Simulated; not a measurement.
# YB, PBE: a self-consistent calculation at fixed positions

Program: an electronic-structure code (development build), plane waves with its own PAW datasets. The cell is a known structure type with other elements put in, then strained and with its atoms displaced. It was generated, and needn't be a real material.

## Input

Lengths are in Å, energies in eV and positions fractional. Keys for the starting density, mixing and convergence are left out.

```yaml
crystal:
  lattice:
    - [3.449676, -0.019005, 0.002134]
    - [-0.019005, 3.443387, 6.0e-06]
    - [0.002134, 6.0e-06, 3.430549]
  atoms:
    - { symbol: "Y", position: [0.104675, 0.857155, 0.913378] }
    - { symbol: B, position: [0.505189, 0.508745, 0.52001] }
kpoints:
  mp_grid: { grid: [5, 5, 5], shift: [0.0, 0.5, 0.0] }
magnetization:
  spin_polarized: false
scf:
  occupations: { method: fermi_dirac }
  lower_state_search: "off"
hamiltonian:
  pseudopotentials: { kind: paw }
  xc: pbe
basis:
  ecutwfc: 420
```

## Result

- Free energy: -4003.4450 eV per cell, -2001.7225 eV per atom (its zero depends on the PAW datasets)
- Energy extrapolated to zero smearing: -4003.4340 eV per cell
- Valence electrons: 14
- k-points at the start of the run: 63
- Spin: not polarised

Electrons near each atom are the smooth valence density's integral over a sphere (radii in Å: Y 1.40, B 1.15). The spheres may overlap, only waves up to 11 Å⁻¹ are summed, and the values aren't ionic charges.

| Atom | Electrons |
|---|---|
| Y 1 | 8.96 |
| B 2 | 2.42 |

Long-wave Fourier components of the smooth valence density, as its integral over the cell times exp(-iG·r), in electrons:

| h k l | d, Å | Re | Im |
|---|---|---|---|
| 1 0 0 | 3.450 | 3.09 | -3.72 |
| 0 1 0 | 3.443 | 2.05 | 4.92 |
| 0 0 1 | 3.430 | 3.48 | 3.41 |
| 1 -1 0 | 2.450 | 0.93 | -3.90 |
| 1 0 1 | 2.434 | 4.73 | -0.58 |
| 1 0 -1 | 2.431 | 2.25 | -3.51 |
| 0 1 1 | 2.430 | 1.33 | 3.68 |
| 0 1 -1 | 2.430 | 4.54 | 1.43 |
| 1 1 0 | 2.424 | 4.64 | 0.87 |
| 1 -1 1 | 1.995 | 1.24 | -2.44 |
| 1 -1 -1 | 1.993 | -1.72 | -2.78 |
| 1 1 1 | 1.980 | 1.76 | 2.10 |
| 1 1 -1 | 1.979 | 2.41 | -0.88 |
| 2 0 0 | 1.725 | 0.67 | -1.92 |

This state isn't known to be the ground state.
